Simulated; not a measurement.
# Ni2InSc, a composed functional: a self-consistent calculation at fixed positions

Program: an electronic-structure code (development build), plane waves with its own PAW datasets. The cell is a known structure type with other elements put in, at an estimated volume. It was generated, and needn't be a real material.

## Input

Lengths are in Å, energies in eV and positions fractional. Keys for the starting density, mixing and convergence are left out.

```yaml
crystal:
  lattice:
    - [0.0, 3.085964, 3.085964]
    - [3.085964, 0.0, 3.085964]
    - [3.085964, 3.085964, 0.0]
  atoms:
    - { symbol: Ni, position: [0.25, 0.25, 0.25] }
    - { symbol: Ni, position: [0.75, 0.75, 0.75] }
    - { symbol: In, position: [0.0, 0.0, 0.0] }
    - { symbol: Sc, position: [0.5, 0.5, 0.5] }
kpoints:
  mp_grid: { grid: [5, 5, 5], shift: [0.0, 0.0, 0.0] }
magnetization:
  spin_polarized: false
scf:
  occupations: { method: cold, width: 0.1516 }
  lower_state_search: "off"
hamiltonian:
  pseudopotentials: { kind: paw }
  xc: { exchange: { rpbe: 0.31, pbe: 0.69 }, correlation: pbe }
basis:
  ecutwfc: 420
```

## Result

- Free energy: -19421.7878 eV per cell, -4855.4470 eV per atom (its zero depends on the PAW datasets)
- Energy extrapolated to zero smearing: -19421.7860 eV per cell
- Valence electrons: 60
- k-points at the start of the run: 10
- Spin: not polarised

Electrons near each atom are the smooth valence density's integral over a sphere (radii in Å: Ni 1.38, In 1.40, Sc 1.40). The spheres may overlap, only waves up to 11 Å⁻¹ are summed, and the values aren't ionic charges.

| Atom | Electrons |
|---|---|
| Ni 1 | 17.79 |
| Ni 2 | 17.79 |
| In 3 | 11.70 |
| Sc 4 | 9.69 |

Long-wave Fourier components of the smooth valence density, as its integral over the cell times exp(-iG·r), in electrons:

| h k l | d, Å | Re | Im |
|---|---|---|---|
| 1 1 1 | 3.563 | 1.43 | 0.00 |
| 0 0 1 | 3.563 | 1.43 | 0.00 |
| 0 1 0 | 3.563 | 1.43 | 0.00 |
| 1 0 0 | 3.563 | 1.43 | 0.00 |
| 0 1 1 | 3.086 | -13.4 | 0.00 |
| 1 0 1 | 3.086 | -13.4 | 0.00 |
| 1 1 0 | 3.086 | -13.4 | 0.00 |
| 1 2 1 | 2.182 | 32.3 | 0.00 |
| 2 1 1 | 2.182 | 32.3 | 0.00 |
| 0 1 -1 | 2.182 | 32.3 | 0.00 |
| 1 0 -1 | 2.182 | 32.3 | 0.00 |
| 1 1 2 | 2.182 | 32.3 | 0.00 |
| 1 -1 0 | 2.182 | 32.3 | 0.00 |
| 0 2 1 | 1.861 | 0.57 | 0.00 |

This state isn't known to be the ground state.
